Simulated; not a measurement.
# S8CuFeCr4, r2SCAN: a self-consistent calculation at fixed positions

Program: an electronic-structure code (development build), plane waves with its own PAW datasets. The cell is disordered. It was generated, and needn't be a real material.

## Input

Lengths are in Å, energies in eV and positions fractional. Keys for the starting density, mixing and convergence are left out.

```yaml
crystal:
  lattice:
    - [5.699819, -1.286812, -1.17935]
    - [0.63777, 6.483135, -1.297924]
    - [-0.462575, 0.258069, 6.605775]
  atoms:
    - { symbol: S, position: [0.667442, 0.243951, 0.661815] }
    - { symbol: S, position: [0.295922, 0.095575, 0.442618] }
    - { symbol: S, position: [0.492036, 0.258711, 0.231261] }
    - { symbol: S, position: [0.066434, 0.771438, 0.30301] }
    - { symbol: S, position: [0.696221, 0.377907, 0.013243] }
    - { symbol: S, position: [0.197402, 0.726534, 0.98469] }
    - { symbol: S, position: [0.536639, 0.793008, 0.584718] }
    - { symbol: S, position: [0.982645, 0.118642, 0.89911] }
    - { symbol: Cu, position: [0.824921, 0.538829, 0.504184] }
    - { symbol: Fe, position: [0.382845, 0.052801, 0.838749] }
    - { symbol: Cr, position: [0.662117, 0.76443, 0.006071] }
    - { symbol: Cr, position: [0.314466, 0.44787, 0.71067] }
    - { symbol: Cr, position: [0.117543, 0.394042, 0.257701] }
    - { symbol: Cr, position: [0.847814, 0.080605, 0.37712] }
kpoints:
  mp_grid: { grid: [3, 3, 3], shift: [0.0, 0.5, 0.0] }
magnetization:
  spin_polarized: false
scf:
  occupations: { method: fermi_dirac }
  lower_state_search: "off"
hamiltonian:
  pseudopotentials: { kind: paw }
  xc: r2scan
basis:
  ecutwfc: 500
```

## Result

- Free energy: -31880.5549 eV per cell, -2277.1825 eV per atom (its zero depends on the PAW datasets)
- Energy extrapolated to zero smearing: -31880.1999 eV per cell
- Valence electrons: 139
- k-points at the start of the run: 14
- Spin: not polarised

Electrons near each atom are the smooth valence density's integral over a sphere (radii in Å: S 1.32, Cu 1.40, Fe 1.40, Cr 1.40). The spheres may overlap, only waves up to 11 Å⁻¹ are summed, and the values aren't ionic charges.

| Atom | Electrons |
|---|---|
| S 1 | 5.47 |
| S 2 | 5.45 |
| S 3 | 5.39 |
| S 4 | 5.33 |
| S 5 | 5.41 |
| S 6 | 5.15 |
| S 7 | 5.17 |
| S 8 | 5.17 |
| Cu 9 | 18.18 |
| Fe 10 | 15.30 |
| Cr 11 | 12.85 |
| Cr 12 | 12.88 |
| Cr 13 | 13.04 |
| Cr 14 | 12.98 |

Long-wave Fourier components of the smooth valence density, as the integral over the cell of the density times exp(-iG·r), in electrons:

| h k l | d, Å | Re | Im |
|---|---|---|---|
| 0 1 0 | 6.496 | -7.65 | -10.7 |
| 0 0 1 | 6.256 | -8.76 | 1.72 |
| 1 0 0 | 5.686 | -1.83 | 5.79 |
| 0 1 -1 | 5.017 | 16.5 | 5.33 |
| 1 0 -1 | 4.990 | -26.5 | 14.5 |
| 1 -1 0 | 4.588 | -0.53 | -1.10 |
| 0 1 1 | 4.126 | 12.6 | 11.0 |
| 1 1 -1 | 4.034 | -6.05 | 2.70 |
| 1 1 0 | 4.024 | -22.5 | -4.89 |
| 1 -1 -1 | 3.885 | -5.84 | 4.96 |
| 1 0 1 | 3.706 | -5.08 | -35.3 |
| 1 -1 1 | 3.538 | 14.9 | 6.67 |
| 0 2 0 | 3.248 | 15.8 | -6.62 |
| 1 0 -2 | 3.155 | -0.66 | 28.8 |

This state isn't known to be the ground state. Spin polarisation was switched off, and a magnetic state may lie much lower.
